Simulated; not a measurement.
# K2P2Zn2, a composed functional: a self-consistent calculation at fixed positions

Program: an electronic-structure code (development build), plane waves with its own PAW datasets. The cell is a known structure type with other elements put in, then strained and with its atoms displaced. It was generated, and needn't be a real material.

## Input

Lengths are in Å, energies in eV and positions fractional. Keys for the starting density, mixing and convergence are left out.

```yaml
crystal:
  lattice:
    - [4.443552, 0.002434, 0.004058]
    - [0.002434, 4.489995, 0.030275]
    - [0.00712, 0.053114, 7.846804]
  atoms:
    - { symbol: K, position: [0.006467, 0.51186, 0.659582] }
    - { symbol: K, position: [0.498407, 0.963069, 0.34085] }
    - { symbol: P, position: [0.997094, 0.530904, 0.17673] }
    - { symbol: P, position: [0.517072, 0.019116, 0.81717] }
    - { symbol: Zn, position: [0.008902, 0.020293, 0.016019] }
    - { symbol: Zn, position: [0.456455, 0.476709, 0.993983] }
kpoints:
  mp_grid: { grid: [4, 4, 3], shift: [0.0, 0.5, 0.0] }
magnetization:
  spin_polarized: false
scf:
  occupations: { method: fermi_dirac }
  lower_state_search: "off"
hamiltonian:
  pseudopotentials: { kind: paw }
  xc:
    exchange: { pbe: { weight: 1.0, kappa: 0.462, mu: 0.2321 } }
    correlation: { pbe: { weight: 1.0, beta: 0.088 } }
basis:
  ecutwfc: 420
```

## Result

- Free energy: -11194.8566 eV per cell, -1865.8094 eV per atom (its zero depends on the PAW datasets)
- Energy extrapolated to zero smearing: -11194.8529 eV per cell
- Valence electrons: 52
- k-points at the start of the run: 24
- Spin: not polarised

Electrons near each atom are the smooth valence density's integral over a sphere (radii in Å: K 1.40, P 1.39, Zn 1.40). The spheres may overlap, only waves up to 11 Å⁻¹ are summed, and the values aren't ionic charges.

| Atom | Electrons |
|---|---|
| K 1 | 7.83 |
| K 2 | 7.83 |
| P 3 | 4.38 |
| P 4 | 4.31 |
| Zn 5 | 11.09 |
| Zn 6 | 11.11 |

Long-wave Fourier components of the smooth valence density, as the integral over the cell of the density times exp(-iG·r), in electrons:

| h k l | d, Å | Re | Im |
|---|---|---|---|
| 0 0 1 | 7.846 | 17.6 | -0.60 |
| 0 1 0 | 4.490 | -0.10 | -0.48 |
| 1 0 0 | 4.444 | 0.37 | -3.18 |
| 0 0 2 | 3.923 | 9.85 | -1.30 |
| 0 1 1 | 3.920 | 1.54 | -9.82 |
| 0 1 -1 | 3.874 | -1.58 | 2.89 |
| 1 0 1 | 3.870 | 0.37 | 1.11 |
| 1 0 -1 | 3.864 | 0.45 | -6.63 |
| 1 1 0 | 3.160 | 2.06 | 2.14 |
| 1 -1 0 | 3.157 | 2.76 | 2.24 |
| 0 1 2 | 2.974 | -0.55 | 6.28 |
| 1 0 2 | 2.944 | 0.05 | -16.5 |
| 1 1 1 | 2.942 | 17.8 | 1.87 |
| 1 0 -2 | 2.938 | 0.39 | 11.1 |

This state isn't known to be the ground state.
